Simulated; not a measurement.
# Ni3Se2Pb2, PBEsol: a self-consistent calculation at fixed positions

Program: an electronic-structure code (development build), plane waves with its own PAW datasets. The cell is strained, with displaced atoms. It was generated, and needn't be a real material.

## Input

Lengths are in Å, energies in eV and positions fractional. Keys for the starting density, mixing and convergence are left out.

```yaml
crystal:
  lattice:
    - [2.861013, 4.956301, -0.034179]
    - [-2.843035, 4.945922, -0.053669]
    - [0.010532, -3.343742, 4.841817]
  atoms:
    - { symbol: Ni, position: [0.96899, 0.972205, 0.463857] }
    - { symbol: Ni, position: [0.518051, 0.975916, 0.512322] }
    - { symbol: Ni, position: [0.972189, 0.468762, 0.480458] }
    - { symbol: Se, position: [0.258731, 0.317022, 0.839341] }
    - { symbol: Se, position: [0.712532, 0.726128, 0.176178] }
    - { symbol: Pb, position: [0.49094, 0.470585, 0.450611] }
    - { symbol: Pb, position: [0.997512, 0.059142, 0.050621] }
kpoints:
  mp_grid: { grid: [4, 4, 4], shift: [0.5, 0.5, 0.5] }
magnetization:
  spin_polarized: false
scf:
  occupations: { method: fermi_dirac }
  lower_state_search: "off"
hamiltonian:
  pseudopotentials: { kind: paw }
  xc: pbesol
basis:
  ecutwfc: 420
```

## Result

- Free energy: -51774.0196 eV per cell, -7396.2885 eV per atom (its zero depends on the PAW datasets)
- Energy extrapolated to zero smearing: -51773.9564 eV per cell
- Valence electrons: 114
- k-points at the start of the run: 32
- Spin: not polarised

Electrons near each atom are the smooth valence density's integral over a sphere (radii in Å: Ni 1.38, Se 1.40, Pb 1.40). The spheres may overlap, only waves up to 11 Å⁻¹ are summed, and the values aren't ionic charges.

| Atom | Electrons |
|---|---|
| Ni 1 | 17.87 |
| Ni 2 | 17.72 |
| Ni 3 | 17.96 |
| Se 4 | 15.13 |
| Se 5 | 15.48 |
| Pb 6 | 11.99 |
| Pb 7 | 12.01 |

Long-wave Fourier components of the smooth valence density, as its integral over the cell times exp(-iG·r), in electrons:

| h k l | d, Å | Re | Im |
|---|---|---|---|
| 0 0 1 | 4.812 | -34.2 | -11.5 |
| 1 1 -1 | 4.709 | 13.3 | 3.81 |
| 1 0 0 | 4.678 | 11.6 | 6.86 |
| 0 1 0 | 4.648 | 7.76 | -2.61 |
| 0 1 -1 | 4.102 | -20.5 | -1.10 |
| 1 0 -1 | 4.088 | -20.4 | -3.41 |
| 1 1 0 | 4.049 | -20.0 | -0.59 |
| 1 1 -2 | 2.941 | 18.3 | -5.18 |
| 1 0 1 | 2.912 | 18.6 | -10.9 |
| 0 1 1 | 2.893 | 13.4 | -5.88 |
| 2 1 -1 | 2.861 | 21.3 | 2.77 |
| 1 2 -1 | 2.852 | 22.0 | -11.1 |
| 1 -1 0 | 2.852 | 20.9 | 10.5 |
| 0 1 -2 | 2.508 | -1.33 | 5.45 |

This state isn't known to be the ground state.
